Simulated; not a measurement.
# Cr2Se8P2, a composed functional: a self-consistent calculation at fixed positions

Program: an electronic-structure code (development build), plane waves with its own PAW datasets. The cell is a known structure type with other elements put in, then strained and with its atoms displaced. It was generated, and needn't be a real material.

## Input

Lengths are in Å, energies in eV and positions fractional. Keys for the starting density, mixing and convergence are left out.

```yaml
crystal:
  lattice:
    - [5.70813, 3.776828, -0.065946]
    - [5.942194, -4.127601, 0.13871]
    - [0.174795, 0.166634, -6.676363]
  atoms:
    - { symbol: Cr, position: [0.504141, 0.524649, 0.961869] }
    - { symbol: Se, position: [0.875452, 0.37976, 0.852968] }
    - { symbol: Se, position: [0.629001, 0.121708, 0.176102] }
    - { symbol: Se, position: [0.345233, 0.877086, 0.814761] }
    - { symbol: Se, position: [0.13878, 0.649956, 0.173491] }
    - { symbol: Se, position: [0.679659, 0.60958, 0.302281] }
    - { symbol: Se, position: [0.370124, 0.331437, 0.729106] }
    - { symbol: Cr, position: [0.999617, 0.001257, 0.965047] }
    - { symbol: P, position: [0.563044, 0.017067, 0.821678] }
    - { symbol: P, position: [0.946481, 0.465448, 0.159562] }
    - { symbol: Se, position: [0.156649, 0.094833, 0.274536] }
    - { symbol: Se, position: [0.880229, 0.883117, 0.704254] }
kpoints:
  mp_grid: { grid: [3, 3, 3], shift: [0.0, 0.5, 0.5] }
magnetization:
  spin_polarized: false
scf:
  occupations: { method: fermi_dirac, width: 0.0151 }
  lower_state_search: "off"
hamiltonian:
  pseudopotentials: { kind: paw }
  xc: { exchange: rpw86, correlation: pbe }
basis:
  ecutwfc: 420
```

## Result

- Free energy: -52357.6724 eV per cell, -4363.1394 eV per atom (its zero depends on the PAW datasets)
- Energy extrapolated to zero smearing: -52357.6643 eV per cell
- Valence electrons: 166
- k-points at the start of the run: 14
- Spin: not polarised

Electrons near each atom are the smooth valence density's integral over a sphere (radii in Å: Cr 1.40, Se 1.40, P 1.39). The spheres may overlap, only waves up to 11 Å⁻¹ are summed, and the values aren't ionic charges.

| Atom | Electrons |
|---|---|
| Cr 1 | 13.14 |
| Se 2 | 15.10 |
| Se 3 | 14.77 |
| Se 4 | 15.30 |
| Se 5 | 15.07 |
| Se 6 | 15.32 |
| Se 7 | 14.99 |
| Cr 8 | 13.44 |
| P 9 | 5.07 |
| P 10 | 5.30 |
| Se 11 | 14.79 |
| Se 12 | 15.25 |

Long-wave Fourier components of the smooth valence density, as its integral over the cell times exp(-iG·r), in electrons:

| h k l | d, Å | Re | Im |
|---|---|---|---|
| 0 1 0 | 6.720 | 6.54 | 0.48 |
| 0 0 1 | 6.671 | 43.4 | 5.16 |
| 1 0 0 | 6.350 | 4.01 | 1.16 |
| 1 1 0 | 5.816 | 16.9 | -2.87 |
| 0 1 -1 | 4.809 | -4.81 | -8.99 |
| 1 0 1 | 4.727 | 5.41 | -6.96 |
| 0 1 1 | 4.663 | 1.20 | 3.95 |
| 1 0 -1 | 4.481 | -1.15 | 4.35 |
| 1 1 1 | 4.433 | 16.1 | 1.44 |
| 1 1 -1 | 4.336 | 29.3 | -6.78 |
| 1 -1 0 | 3.943 | 14.5 | -14.1 |
| 1 2 0 | 3.567 | 6.64 | 16.5 |
| 1 -1 1 | 3.473 | -20.4 | 10.1 |
| 2 1 0 | 3.399 | 4.47 | -7.88 |

This state isn't known to be the ground state.
